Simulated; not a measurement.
# Ru2LiO6Ag3, r2SCAN: a self-consistent calculation at fixed positions

Program: an electronic-structure code (development build), plane waves with its own PAW datasets. The cell is strained, with displaced atoms. It was generated, and needn't be a real material.

## Input

Lengths are in Å, energies in eV and positions fractional. Keys for the starting density, mixing and convergence are left out.

```yaml
crystal:
  lattice:
    - [2.595263, 4.81868, -0.087116]
    - [2.734792, -4.89938, 0.104059]
    - [1.782745, 0.105629, -6.37172]
  atoms:
    - { symbol: Ru, position: [0.332163, 0.675255, 0.009307] }
    - { symbol: Ru, position: [0.681911, 0.34673, 0.010854] }
    - { symbol: Li, position: [0.970832, 0.965593, 0.018427] }
    - { symbol: O, position: [0.423436, 0.402769, 0.837019] }
    - { symbol: O, position: [0.613129, 0.597527, 0.163139] }
    - { symbol: O, position: [0.718774, 0.052724, 0.835683] }
    - { symbol: O, position: [0.935429, 0.267013, 0.166712] }
    - { symbol: O, position: [0.269062, 0.912674, 0.15511] }
    - { symbol: O, position: [0.077806, 0.756409, 0.844606] }
    - { symbol: Ag, position: [0.848816, 0.192476, 0.496829] }
    - { symbol: Ag, position: [0.164226, 0.816076, 0.502057] }
    - { symbol: Ag, position: [0.495873, 0.502307, 0.50311] }
kpoints:
  mp_grid: { grid: [4, 4, 3], shift: [0.0, 0.5, 0.0] }
magnetization:
  spin_polarized: false
scf:
  occupations: { method: fermi_dirac, width: 0.0726 }
  lower_state_search: "off"
hamiltonian:
  pseudopotentials: { kind: paw }
  xc: r2scan
basis:
  ecutwfc: 500
```

## Result

- Free energy: -38202.7686 eV per cell, -3183.5640 eV per atom (its zero depends on the PAW datasets)
- Energy extrapolated to zero smearing: -38202.6523 eV per cell
- Valence electrons: 128
- k-points at the start of the run: 24
- Spin: not polarised

Electrons near each atom are the smooth valence density's integral over a sphere (radii in Å: Ru 1.40, Li 1.40, O 0.95, Ag 1.40). The spheres may overlap, only waves up to 11 Å⁻¹ are summed, and the values aren't ionic charges.

| Atom | Electrons |
|---|---|
| Ru 1 | 15.27 |
| Ru 2 | 15.11 |
| Li 3 | 3.51 |
| O 4 | 5.58 |
| O 5 | 5.66 |
| O 6 | 5.60 |
| O 7 | 5.63 |
| O 8 | 5.68 |
| O 9 | 5.60 |
| Ag 10 | 18.01 |
| Ag 11 | 17.94 |
| Ag 12 | 17.98 |

Long-wave Fourier components of the smooth valence density, as the integral over the cell of the density times exp(-iG·r), in electrons:

| h k l | d, Å | Re | Im |
|---|---|---|---|
| 0 0 1 | 6.373 | -2.94 | -1.82 |
| 1 -1 0 | 4.854 | -13.6 | -0.48 |
| 0 1 0 | 4.614 | -13.8 | 2.35 |
| 1 0 0 | 4.467 | -8.23 | 0.38 |
| 0 1 1 | 4.205 | -6.31 | 3.80 |
| 1 0 1 | 4.185 | -9.66 | 0.65 |
| 1 -1 1 | 3.939 | -7.34 | -0.56 |
| 1 -1 -1 | 3.789 | -9.08 | -3.66 |
| 0 1 -1 | 3.398 | -4.57 | 0.84 |
| 1 0 -1 | 3.290 | -9.52 | 2.74 |
| 0 0 2 | 3.187 | 48.8 | -3.17 |
| 1 0 2 | 2.971 | -5.43 | -0.53 |
| 0 1 2 | 2.944 | -9.77 | 3.46 |
| 1 -2 0 | 2.788 | -37.1 | 1.57 |

This state isn't known to be the ground state.
